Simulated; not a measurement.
# As2O2Br2, ωPBEh: a self-consistent calculation at fixed positions

Program: an electronic-structure code (development build), plane waves with its own PAW datasets. The cell is a known structure type with other elements put in, then strained and with its atoms displaced. It was generated, and needn't be a real material.

## Input

Lengths are in Å, energies in eV and positions fractional. Keys for the starting density, mixing and convergence are left out.

```yaml
crystal:
  lattice:
    - [3.641445, -0.004345, -0.006531]
    - [-0.004345, 3.653631, -0.004947]
    - [-0.013341, -0.010104, 7.519417]
  atoms:
    - { symbol: As, position: [0.990677, 0.501377, 0.143864] }
    - { symbol: As, position: [0.499942, 0.005324, 0.854477] }
    - { symbol: O, position: [0.996025, 0.996589, 0.99269] }
    - { symbol: O, position: [0.498538, 0.494331, 0.997689] }
    - { symbol: Br, position: [0.0005, 0.507395, 0.659467] }
    - { symbol: Br, position: [0.501562, 0.999568, 0.344003] }
kpoints:
  mp_grid: { grid: [3, 3, 2], shift: [0, 0, 0] }
magnetization:
  spin_polarized: false
scf:
  occupations: { method: fermi_dirac, width: 0.0116 }
hamiltonian:
  pseudopotentials: { kind: paw }
  xc: wpbeh
basis:
  ecutwfc: 420
```

## Result

The hybrid ran on the mesh above. Its free energy and density were then corrected to a 5×5×3 mesh, by adding the change that a PBE run showed between the two meshes.

- Free energy: -16416.2066 eV per cell, -2736.0344 eV per atom (its zero depends on the PAW datasets)
- Valence electrons: 56
- k-points at the start of the run: 10
- Spin: not polarised

Electrons near each atom are the smooth valence density's integral over a sphere (radii in Å: As 1.40, O 0.95, Br 1.40). The spheres may overlap, only waves up to 11 Å⁻¹ are summed, and the values aren't ionic charges.

| Atom | Electrons |
|---|---|
| As 1 | 13.67 |
| As 2 | 13.76 |
| O 3 | 5.70 |
| O 4 | 5.70 |
| Br 5 | 6.09 |
| Br 6 | 6.08 |

Long-wave Fourier components of the smooth valence density, as its integral over the cell times exp(-iG·r), in electrons:

| h k l | d, Å | Re | Im |
|---|---|---|---|
| 0 0 1 | 7.519 | 21.5 | 0.52 |
| 0 0 2 | 3.760 | 1.10 | 0.60 |
| 0 1 0 | 3.654 | 0.00 | -0.15 |
| 1 0 0 | 3.641 | -0.02 | 0.73 |
| 0 1 -1 | 3.290 | -0.36 | -11.2 |
| 0 1 1 | 3.283 | 0.06 | 10.6 |
| 1 0 -1 | 3.282 | -0.39 | 11.0 |
| 1 0 1 | 3.273 | 0.63 | -10.2 |
| 0 1 -2 | 2.624 | -0.55 | -21.6 |
| 1 0 -2 | 2.620 | -0.38 | 20.9 |
| 0 1 2 | 2.617 | 0.31 | 21.4 |
| 1 0 2 | 2.611 | 0.57 | -20.9 |
| 1 -1 0 | 2.582 | -13.8 | -1.04 |
| 1 1 0 | 2.576 | -13.8 | 0.33 |

This state isn't known to be the ground state.
